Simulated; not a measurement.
# NaBeH3, PBE: a self-consistent calculation at fixed positions

Program: an electronic-structure code (development build), plane waves with its own PAW datasets. The cell is strained, with displaced atoms. It was generated, and needn't be a real material.

## Input

Lengths are in Å, energies in eV and positions fractional. Keys for the starting density, mixing and convergence are left out.

```yaml
crystal:
  lattice:
    - [3.342712, 0.009679, 0.016231]
    - [0.009679, 3.358065, -0.013683]
    - [0.016231, -0.013683, 3.317609]
  atoms:
    - { symbol: Na, position: [0.502382, 0.520202, 0.45284] }
    - { symbol: Be, position: [0.011218, 0.979083, 0.04787] }
    - { symbol: H, position: [0.010572, 0.041545, 0.489891] }
    - { symbol: H, position: [0.537397, 0.001252, 0.026292] }
    - { symbol: H, position: [0.941181, 0.50384, 0.039274] }
kpoints:
  mp_grid: { grid: [5, 5, 5], shift: [0.5, 0.5, 0.5] }
magnetization:
  spin_polarized: false
scf:
  occupations: { method: fermi_dirac }
  lower_state_search: "off"
hamiltonian:
  pseudopotentials: { kind: paw }
  xc: pbe
basis:
  ecutwfc: 420
```

## Result

- Free energy: -1626.7337 eV per cell, -325.3467 eV per atom (its zero depends on the PAW datasets)
- Energy extrapolated to zero smearing: -1626.7337 eV per cell
- Valence electrons: 14
- k-points at the start of the run: 63
- Spin: not polarised

Electrons near each atom are the smooth valence density's integral over a sphere (radii in Å: Na 1.40, Be 1.31, H 0.66). The spheres may overlap, only waves up to 11 Å⁻¹ are summed, and the values aren't ionic charges.

| Atom | Electrons |
|---|---|
| Na 1 | 8.48 |
| Be 2 | 2.15 |
| H 3 | 0.72 |
| H 4 | 0.70 |
| H 5 | 0.70 |

Long-wave Fourier components of the smooth valence density, as its integral over the cell times exp(-iG·r), in electrons:

| h k l | d, Å | Re | Im |
|---|---|---|---|
| 0 1 0 | 3.358 | -5.43 | 0.81 |
| 1 0 0 | 3.343 | -5.48 | 0.49 |
| 0 0 1 | 3.317 | -5.22 | -2.68 |
| 1 1 0 | 2.376 | 5.48 | -1.03 |
| 0 1 -1 | 2.370 | 5.00 | -2.12 |
| 1 0 1 | 2.366 | 5.30 | 1.85 |
| 1 -1 0 | 2.362 | 5.52 | 0.63 |
| 0 1 1 | 2.350 | 5.41 | 1.12 |
| 1 0 -1 | 2.343 | 5.09 | -1.23 |
| 1 -1 1 | 1.936 | -6.11 | -2.12 |
| 1 1 1 | 1.933 | -6.47 | -0.55 |
| 1 1 -1 | 1.931 | -5.98 | 2.25 |
| 1 -1 -1 | 1.913 | -6.33 | 0.70 |
| 0 2 0 | 1.679 | 5.41 | -1.36 |

This state isn't known to be the ground state.
